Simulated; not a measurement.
# S2O8Co2, PBEsol: a self-consistent calculation at fixed positions

Program: an electronic-structure code (development build), plane waves with its own PAW datasets. The cell is strained, with displaced atoms. It was generated, and needn't be a real material.

## Input

Lengths are in Å, energies in eV and positions fractional. Keys for the starting density, mixing and convergence are left out.

```yaml
crystal:
  lattice:
    - [8.623391, -0.207171, 0.022432]
    - [-0.160097, 6.570592, 0.037245]
    - [-0.514421, 0.038893, 4.756057]
  atoms:
    - { symbol: S, position: [0.3211, 0.252021, 0.984856] }
    - { symbol: S, position: [0.679687, 0.758095, 0.023202] }
    - { symbol: O, position: [0.379395, 0.247109, 0.716007] }
    - { symbol: O, position: [0.616594, 0.748172, 0.294825] }
    - { symbol: Co, position: [0.999424, 0.996419, 0.98854] }
    - { symbol: Co, position: [0.996378, 0.497554, 0.999935] }
    - { symbol: O, position: [0.148636, 0.244009, 0.920739] }
    - { symbol: O, position: [0.849113, 0.755429, 0.078037] }
    - { symbol: O, position: [0.383691, 0.077812, 0.121469] }
    - { symbol: O, position: [0.622198, 0.569979, 0.880115] }
    - { symbol: O, position: [0.619437, 0.922214, 0.883068] }
    - { symbol: O, position: [0.385459, 0.428086, 0.116745] }
kpoints:
  mp_grid: { grid: [2, 3, 4], shift: [0.5, 0.5, 0.0] }
magnetization:
  spin_polarized: false
scf:
  occupations: { method: fermi_dirac }
  lower_state_search: "off"
hamiltonian:
  pseudopotentials: { kind: paw }
  xc: pbesol
basis:
  ecutwfc: 420
```

## Result

- Free energy: -16422.8040 eV per cell, -1368.5670 eV per atom (its zero depends on the PAW datasets)
- Energy extrapolated to zero smearing: -16422.3141 eV per cell
- Valence electrons: 94
- k-points at the start of the run: 12
- Spin: not polarised

Electrons near each atom are the smooth valence density's integral over a sphere (radii in Å: S 1.32, O 0.95, Co 1.39). The spheres may overlap, only waves up to 11 Å⁻¹ are summed, and the values aren't ionic charges.

| Atom | Electrons |
|---|---|
| S 1 | 11.23 |
| S 2 | 11.13 |
| O 3 | 5.87 |
| O 4 | 5.82 |
| Co 5 | 16.00 |
| Co 6 | 15.78 |
| O 7 | 5.90 |
| O 8 | 5.94 |
| O 9 | 5.91 |
| O 10 | 5.82 |
| O 11 | 6.02 |
| O 12 | 5.95 |

Long-wave Fourier components of the smooth valence density, as the integral over the cell of the density times exp(-iG·r), in electrons:

| h k l | d, Å | Re | Im |
|---|---|---|---|
| 1 0 0 | 8.569 | 8.48 | 0.67 |
| 0 1 0 | 6.564 | 0.43 | 0.05 |
| 1 -1 0 | 5.333 | 30.9 | -0.43 |
| 1 1 0 | 5.097 | -29.9 | -0.18 |
| 0 0 1 | 4.757 | 59.5 | 0.96 |
| 1 0 -1 | 4.357 | 19.7 | -0.95 |
| 2 0 0 | 4.284 | 23.5 | 0.69 |
| 1 0 1 | 3.986 | 23.2 | 1.75 |
| 0 1 1 | 3.873 | 9.36 | 0.68 |
| 0 1 -1 | 3.831 | -8.86 | -1.20 |
| 1 -1 -1 | 3.689 | 14.9 | -1.47 |
| 2 -1 0 | 3.667 | -14.0 | -0.40 |
| 1 1 -1 | 3.574 | -14.7 | -0.49 |
| 2 1 0 | 3.513 | 13.3 | -0.62 |

This state isn't known to be the ground state. Spin polarisation was switched off, and a magnetic state may lie much lower.
